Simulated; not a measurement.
# B2Sr2Zn2, a composed functional: a self-consistent calculation at fixed positions

Program: an electronic-structure code (development build), plane waves with its own PAW datasets. The cell is a known structure type with other elements put in, at an estimated volume. It was generated, and needn't be a real material.

## Input

Lengths are in Å, energies in eV and positions fractional. Keys for the starting density, mixing and convergence are left out.

```yaml
crystal:
  lattice:
    - [4.062596, 0.0, 0.0]
    - [-2.031298, 3.518315, 0.0]
    - [0.0, 0.0, 8.800619]
  atoms:
    - { symbol: B, position: [0.3333, 0.6667, 0.25] }
    - { symbol: B, position: [0.6666, 0.3333, 0.75] }
    - { symbol: Sr, position: [0.0, 0.0, 0.0] }
    - { symbol: Sr, position: [0.0, 0.0, 0.5] }
    - { symbol: Zn, position: [0.3333, 0.6667, 0.75] }
    - { symbol: Zn, position: [0.6666, 0.3333, 0.25] }
kpoints:
  mp_grid: { grid: [4, 4, 1], shift: [0, 0, 0] }
magnetization:
  spin_polarized: false
scf:
  occupations: { method: fermi_dirac }
hamiltonian:
  pseudopotentials: { kind: paw }
  xc: { exchange: pbe, correlation: pbe, exx: { coeff: 0.123 } }
basis:
  ecutwfc: 420
```

## Result

The hybrid ran on the mesh above. Its free energy and density were then corrected to a 5×5×2 mesh, by adding the change that a PBE run showed between the two meshes.

- Free energy: -14038.9209 eV per cell, -2339.8201 eV per atom (its zero depends on the PAW datasets)
- Valence electrons: 50
- k-points at the start of the run: 7
- Spin: not polarised

Electrons near each atom are the smooth valence density's integral over a sphere (radii in Å: B 1.15, Sr 1.40, Zn 1.40). The spheres may overlap, only waves up to 11 Å⁻¹ are summed, and the values aren't ionic charges.

| Atom | Electrons |
|---|---|
| B 1 | 2.37 |
| B 2 | 2.37 |
| Sr 3 | 8.05 |
| Sr 4 | 8.05 |
| Zn 5 | 11.28 |
| Zn 6 | 11.28 |

Long-wave Fourier components of the smooth valence density, as its integral over the cell times exp(-iG·r), in electrons:

| h k l | d, Å | Re | Im |
|---|---|---|---|
| 0 0 2 | 4.400 | -11.1 | 0.00 |
| 0 1 0 | 3.518 | 0.11 | 0.00 |
| 1 0 0 | 3.518 | 0.10 | 0.00 |
| 1 -1 0 | 3.518 | 0.10 | 0.00 |
| 0 1 1 | 3.267 | -12.5 | 0.00 |
| 0 1 -1 | 3.267 | 12.5 | 0.00 |
| 1 0 1 | 3.267 | 12.5 | 0.00 |
| 1 0 -1 | 3.267 | -12.5 | 0.00 |
| 1 -1 1 | 3.267 | -12.5 | 0.00 |
| 1 -1 -1 | 3.267 | 12.5 | 0.00 |
| 0 1 2 | 2.748 | 17.4 | 0.00 |
| 0 1 -2 | 2.748 | 17.4 | 0.00 |
| 1 0 2 | 2.748 | 17.4 | 0.00 |
| 1 0 -2 | 2.748 | 17.4 | 0.00 |

This state isn't known to be the ground state.
